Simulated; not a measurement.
# Ag2Si2Ce, a composed functional: a self-consistent calculation at fixed positions

Program: an electronic-structure code (development build), plane waves with its own PAW datasets. The cell is a known structure type with other elements put in, at an estimated volume. It was generated, and needn't be a real material.

## Input

Lengths are in Å, energies in eV and positions fractional. Keys for the starting density, mixing and convergence are left out.

```yaml
crystal:
  lattice:
    - [0.0, 4.422708, 0.0]
    - [4.422708, 0.0, 0.0]
    - [2.211354, 2.211354, -5.234458]
  atoms:
    - { symbol: Ag, position: [0.75, 0.25, 0.5] }
    - { symbol: Ag, position: [0.25, 0.75, 0.5] }
    - { symbol: Si, position: [0.39, 0.39, 0.22] }
    - { symbol: Si, position: [0.61, 0.61, 0.78] }
    - { symbol: Ce, position: [0.0, 0.0, 0.0] }
kpoints:
  mp_grid: { grid: [3, 3, 2], shift: [0, 0, 0] }
magnetization:
  spin_polarized: false
scf:
  occupations: { method: fermi_dirac }
hamiltonian:
  pseudopotentials: { kind: paw }
  xc: { preset: r2scan0, exx: 0.354 }
basis:
  ecutwfc: 500
```

## Result

The hybrid ran on the mesh above. Its free energy and density were then corrected to a 5×5×4 mesh, by adding the change that an r2SCAN run showed between the two meshes.

- Free energy: -23073.0895 eV per cell, -4614.6179 eV per atom (its zero depends on the PAW datasets)
- Valence electrons: 58
- k-points at the start of the run: 8
- Spin: not polarised

Electrons near each atom are the smooth valence density's integral over a sphere (radii in Å: Ag 1.40, Si 1.40, Ce 1.40). The spheres may overlap, only waves up to 11 Å⁻¹ are summed, and the values aren't ionic charges.

| Atom | Electrons |
|---|---|
| Ag 1 | 18.23 |
| Ag 2 | 18.23 |
| Si 3 | 3.39 |
| Si 4 | 3.39 |
| Ce 5 | 9.07 |

Long-wave Fourier components of the smooth valence density, as its integral over the cell times exp(-iG·r), in electrons:

| h k l | d, Å | Re | Im |
|---|---|---|---|
| 0 0 1 | 5.234 | -23.5 | 0.00 |
| 0 1 0 | 4.074 | 3.52 | 0.00 |
| 0 1 1 | 4.074 | 3.53 | 0.00 |
| 1 0 0 | 4.074 | 3.52 | 0.00 |
| 1 0 1 | 4.074 | 3.53 | 0.00 |
| 1 1 1 | 3.127 | -19.1 | 0.00 |
| 1 -1 0 | 3.127 | -19.1 | 0.00 |
| 0 1 2 | 2.740 | 4.42 | 0.00 |
| 0 1 -1 | 2.740 | 4.44 | 0.00 |
| 1 0 2 | 2.740 | 4.42 | 0.00 |
| 1 0 -1 | 2.740 | 4.44 | 0.00 |
| 1 1 0 | 2.685 | 27.1 | 0.00 |
| 1 1 2 | 2.685 | 27.0 | 0.00 |
| 1 -1 1 | 2.685 | 27.0 | 0.00 |

This state isn't known to be the ground state.
